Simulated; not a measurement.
# YN, r2SCAN: a self-consistent calculation at fixed positions

Program: an electronic-structure code (development build), plane waves with its own PAW datasets. The cell is a known structure type with other elements put in, then strained and with its atoms displaced. It was generated, and needn't be a real material.

## Input

Lengths are in Å, energies in eV and positions fractional. Keys for the starting density, mixing and convergence are left out.

```yaml
crystal:
  lattice:
    - [0.030131, 2.456887, 2.51369]
    - [2.539221, -0.002799, 2.546619]
    - [2.491177, 2.441774, 0.045245]
  atoms:
    - { symbol: "Y", position: [0.07653, 0.937379, 0.89642] }
    - { symbol: "N", position: [0.497856, 0.583441, 0.42843] }
kpoints:
  mp_grid: { grid: [6, 6, 6], shift: [0.5, 0.5, 0.5] }
magnetization:
  spin_polarized: false
scf:
  occupations: { method: fermi_dirac }
  lower_state_search: "off"
hamiltonian:
  pseudopotentials: { kind: paw }
  xc: r2scan
basis:
  ecutwfc: 500
```

## Result

- Free energy: -4248.0132 eV per cell, -2124.0066 eV per atom (its zero depends on the PAW datasets)
- Energy extrapolated to zero smearing: -4248.0132 eV per cell
- Valence electrons: 16
- k-points at the start of the run: 108
- Spin: not polarised

Electrons near each atom are the smooth valence density's integral over a sphere (radii in Å: Y 1.40, N 1.02). The spheres may overlap, only waves up to 11 Å⁻¹ are summed, and the values aren't ionic charges.

| Atom | Electrons |
|---|---|
| Y 1 | 9.15 |
| N 2 | 4.92 |

Long-wave Fourier components of the smooth valence density, as its integral over the cell times exp(-iG·r), in electrons:

| h k l | d, Å | Re | Im |
|---|---|---|---|
| 0 1 0 | 2.902 | 1.72 | 3.72 |
| 1 1 1 | 2.897 | 0.84 | 2.94 |
| 1 0 0 | 2.852 | 1.02 | -2.36 |
| 0 0 1 | 2.829 | 0.89 | 1.52 |
| 1 1 0 | 2.507 | 6.84 | -1.86 |
| 0 1 1 | 2.499 | 5.08 | 3.32 |
| 1 0 1 | 2.451 | 6.64 | 2.01 |
| 1 2 1 | 1.798 | 2.62 | 0.89 |
| 2 1 1 | 1.757 | 3.61 | 0.10 |
| 1 -1 0 | 1.756 | 2.64 | -0.78 |
| 0 1 -1 | 1.748 | 2.84 | -1.78 |
| 1 1 2 | 1.743 | 2.10 | 2.43 |
| 1 0 -1 | 1.743 | 2.22 | -2.43 |
| 2 2 1 | 1.522 | 0.35 | 1.18 |

This state isn't known to be the ground state.
